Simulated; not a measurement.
# Sn2O10Y2Sb2, r2SCAN: a self-consistent calculation at fixed positions

Program: an electronic-structure code (development build), plane waves with its own PAW datasets. The cell is a known structure type with other elements put in, then strained and with its atoms displaced. It was generated, and needn't be a real material.

## Input

Lengths are in Å, energies in eV and positions fractional. Keys for the starting density, mixing and convergence are left out.

```yaml
crystal:
  lattice:
    - [3.370818, 4.510296, 0.098808]
    - [3.351279, -4.495518, -0.173452]
    - [3.082617, -0.194398, -6.74101]
  atoms:
    - { symbol: Sn, position: [0.327041, 0.71345, 0.740538] }
    - { symbol: Sn, position: [0.691699, 0.304173, 0.251287] }
    - { symbol: O, position: [0.623772, 0.758461, 0.593746] }
    - { symbol: O, position: [0.260073, 0.395718, 0.901324] }
    - { symbol: O, position: [0.386489, 0.245336, 0.402263] }
    - { symbol: O, position: [0.762702, 0.637073, 0.099074] }
    - { symbol: "Y", position: [0.343401, 0.670214, 0.254336] }
    - { symbol: "Y", position: [0.661147, 0.322896, 0.746126] }
    - { symbol: Sb, position: [0.005108, 0.994242, 0.003354] }
    - { symbol: Sb, position: [0.997425, 0.99291, 0.497038] }
    - { symbol: O, position: [0.309017, 0.908883, 0.871402] }
    - { symbol: O, position: [0.109064, 0.692583, 0.61095] }
    - { symbol: O, position: [0.683476, 0.083605, 0.102736] }
    - { symbol: O, position: [0.91731, 0.316425, 0.372959] }
    - { symbol: O, position: [0.063333, 0.906457, 0.247554] }
    - { symbol: O, position: [0.921256, 0.066581, 0.750494] }
kpoints:
  mp_grid: { grid: [4, 4, 3], shift: [0.5, 0.0, 0.5] }
magnetization:
  spin_polarized: false
scf:
  occupations: { method: fermi_dirac, width: 0.0121 }
  lower_state_search: "off"
hamiltonian:
  pseudopotentials: { kind: paw }
  xc: r2scan
basis:
  ecutwfc: 500
```

## Result

- Free energy: -38471.2306 eV per cell, -2404.4519 eV per atom (its zero depends on the PAW datasets)
- Energy extrapolated to zero smearing: -38471.2298 eV per cell
- Valence electrons: 140
- k-points at the start of the run: 24
- Spin: not polarised

Electrons near each atom are the smooth valence density's integral over a sphere (radii in Å: Sn 1.40, O 0.95, Y 1.40, Sb 1.40). The spheres may overlap, only waves up to 11 Å⁻¹ are summed, and the values aren't ionic charges.

| Atom | Electrons |
|---|---|
| Sn 1 | 15.48 |
| Sn 2 | 14.68 |
| O 3 | 6.05 |
| O 4 | 5.98 |
| O 5 | 5.98 |
| O 6 | 6.04 |
| Y 7 | 8.85 |
| Y 8 | 8.83 |
| Sb 9 | 14.16 |
| Sb 10 | 13.93 |
| O 11 | 6.06 |
| O 12 | 6.03 |
| O 13 | 5.88 |
| O 14 | 6.03 |
| O 15 | 5.91 |
| O 16 | 5.84 |

Long-wave Fourier components of the smooth valence density, as its integral over the cell times exp(-iG·r), in electrons:

| h k l | d, Å | Re | Im |
|---|---|---|---|
| 0 0 1 | 6.697 | -1.18 | -0.36 |
| 1 0 0 | 5.107 | 12.8 | 0.34 |
| 0 1 1 | 5.011 | -10.6 | 1.27 |
| 0 1 0 | 4.970 | 17.4 | 3.03 |
| 1 0 1 | 4.898 | 12.5 | -1.80 |
| 1 -1 0 | 4.497 | 2.29 | -0.40 |
| 1 -1 -1 | 3.842 | 11.5 | 0.58 |
| 1 -1 1 | 3.633 | -9.34 | -1.32 |
| 1 0 -1 | 3.545 | -15.8 | 3.13 |
| 0 1 2 | 3.455 | 40.2 | -0.49 |
| 0 1 -1 | 3.415 | 15.9 | -2.12 |
| 1 1 1 | 3.360 | 0.71 | 1.80 |
| 0 0 2 | 3.349 | -11.6 | -0.64 |
| 1 0 2 | 3.340 | 39.2 | -0.13 |

This state isn't known to be the ground state.
